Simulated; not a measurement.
# Ir2Cu2Zn, HSE06: a self-consistent calculation at fixed positions

Program: an electronic-structure code (development build), plane waves with its own PAW datasets. The cell is a known structure type with other elements put in, then strained and with its atoms displaced. It was generated, and needn't be a real material.

## Input

Lengths are in Å, energies in eV and positions fractional. Keys for the starting density, mixing and convergence are left out.

```yaml
crystal:
  lattice:
    - [-0.006831, 3.204193, -0.00102]
    - [3.205255, -0.006831, 0.006682]
    - [1.584981, 1.600853, -6.856164]
  atoms:
    - { symbol: Ir, position: [0.394049, 0.365656, 0.250988] }
    - { symbol: Ir, position: [0.606019, 0.605737, 0.746668] }
    - { symbol: Cu, position: [0.746964, 0.258641, 0.480984] }
    - { symbol: Cu, position: [0.181654, 0.722921, 0.515297] }
    - { symbol: Zn, position: [0.973482, 0.037661, 0.022359] }
kpoints:
  mp_grid: { grid: [4, 4, 2], shift: [0, 0, 0] }
magnetization:
  spin_polarized: false
scf:
  occupations: { method: fermi_dirac }
hamiltonian:
  pseudopotentials: { kind: paw }
  xc: hse06
basis:
  ecutwfc: 420
```

## Result

The hybrid ran on the mesh above. Its free energy and density were then corrected to a 6×6×3 mesh, by adding the change that a PBE run showed between the two meshes.

- Free energy: -40436.0550 eV per cell, -8087.2110 eV per atom (its zero depends on the PAW datasets)
- Valence electrons: 84
- k-points at the start of the run: 20
- Spin: not polarised

Electrons near each atom are the smooth valence density's integral over a sphere (radii in Å: Ir 1.40, Cu 1.40, Zn 1.40). The spheres may overlap, only waves up to 11 Å⁻¹ are summed, and the values aren't ionic charges.

| Atom | Electrons |
|---|---|
| Ir 1 | 16.17 |
| Ir 2 | 16.06 |
| Cu 3 | 19.93 |
| Cu 4 | 19.92 |
| Zn 5 | 11.18 |

Long-wave Fourier components of the smooth valence density, as its integral over the cell times exp(-iG·r), in electrons:

| h k l | d, Å | Re | Im |
|---|---|---|---|
| 0 0 1 | 6.859 | -25.1 | -1.96 |
| 0 0 2 | 3.429 | 16.2 | -2.17 |
| 0 1 0 | 3.124 | -9.93 | -3.61 |
| 1 0 1 | 3.121 | -6.71 | -0.52 |
| 1 0 0 | 3.120 | -1.81 | 2.80 |
| 0 1 1 | 3.118 | -5.69 | -4.54 |
| 0 1 -1 | 2.630 | 25.7 | 0.50 |
| 1 0 2 | 2.625 | 21.3 | -0.75 |
| 1 0 -1 | 2.623 | 9.99 | 0.48 |
| 0 1 2 | 2.619 | 22.3 | -2.28 |
| 0 0 3 | 2.286 | -16.6 | -3.77 |
| 1 -1 0 | 2.271 | -4.08 | -2.62 |
| 1 1 1 | 2.261 | -2.69 | -7.21 |
| 1 -1 1 | 2.158 | 29.0 | 6.19 |

This state isn't known to be the ground state.
